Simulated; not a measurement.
# Lu2, PBE: a self-consistent calculation at fixed positions

Program: an electronic-structure code (development build), plane waves with its own PAW datasets. The cell is disordered. It was generated, and needn't be a real material.

## Input

Lengths are in Å, energies in eV and positions fractional. Keys for the starting density, mixing and convergence are left out.

```yaml
crystal:
  lattice:
    - [4.450963, -0.157434, -0.112683]
    - [-0.064207, 3.763388, 0.259279]
    - [-0.086474, 0.48349, 3.785994]
  atoms:
    - { symbol: Lu, position: [0.387888, 0.645521, 0.209874] }
    - { symbol: Lu, position: [0.912842, 0.148344, 0.713417] }
kpoints:
  mp_grid: { grid: [4, 5, 5], shift: [0.5, 0.0, 0.0] }
magnetization:
  spin_polarized: false
scf:
  occupations: { method: fermi_dirac }
  lower_state_search: "off"
hamiltonian:
  pseudopotentials: { kind: paw }
  xc: pbe
basis:
  ecutwfc: 420
```

## Result

- Free energy: -29464.4384 eV per cell, -14732.2192 eV per atom (its zero depends on the PAW datasets)
- Energy extrapolated to zero smearing: -29464.3710 eV per cell
- Valence electrons: 50
- k-points at the start of the run: 50
- Spin: not polarised

Electrons near each atom are the smooth valence density's integral over a sphere (radii in Å: Lu 1.40). The spheres may overlap, only waves up to 11 Å⁻¹ are summed, and the values aren't ionic charges.

| Atom | Electrons |
|---|---|
| Lu 1 | 22.80 |
| Lu 2 | 22.80 |

Long-wave Fourier components of the smooth valence density, as its integral over the cell times exp(-iG·r), in electrons:

| h k l | d, Å | Re | Im |
|---|---|---|---|
| 1 0 0 | 4.445 | 1.90 | -2.63 |
| 0 0 1 | 3.741 | 0.41 | 0.10 |
| 0 1 0 | 3.697 | -0.27 | -0.20 |
| 0 1 1 | 2.926 | 21.2 | 26.1 |
| 1 0 -1 | 2.924 | 12.6 | -31.1 |
| 1 -1 0 | 2.907 | 0.72 | 33.4 |
| 1 0 1 | 2.804 | -24.9 | 21.2 |
| 1 1 0 | 2.782 | 31.1 | -9.53 |
| 1 -1 -1 | 2.525 | -0.46 | -1.70 |
| 0 1 -1 | 2.408 | -27.3 | -11.7 |
| 1 1 1 | 2.370 | 2.84 | -0.16 |
| 2 0 0 | 2.222 | 8.63 | 26.2 |
| 1 -1 1 | 2.119 | -0.46 | 2.07 |
| 1 1 -1 | 2.116 | -1.72 | 1.03 |

This state isn't known to be the ground state.
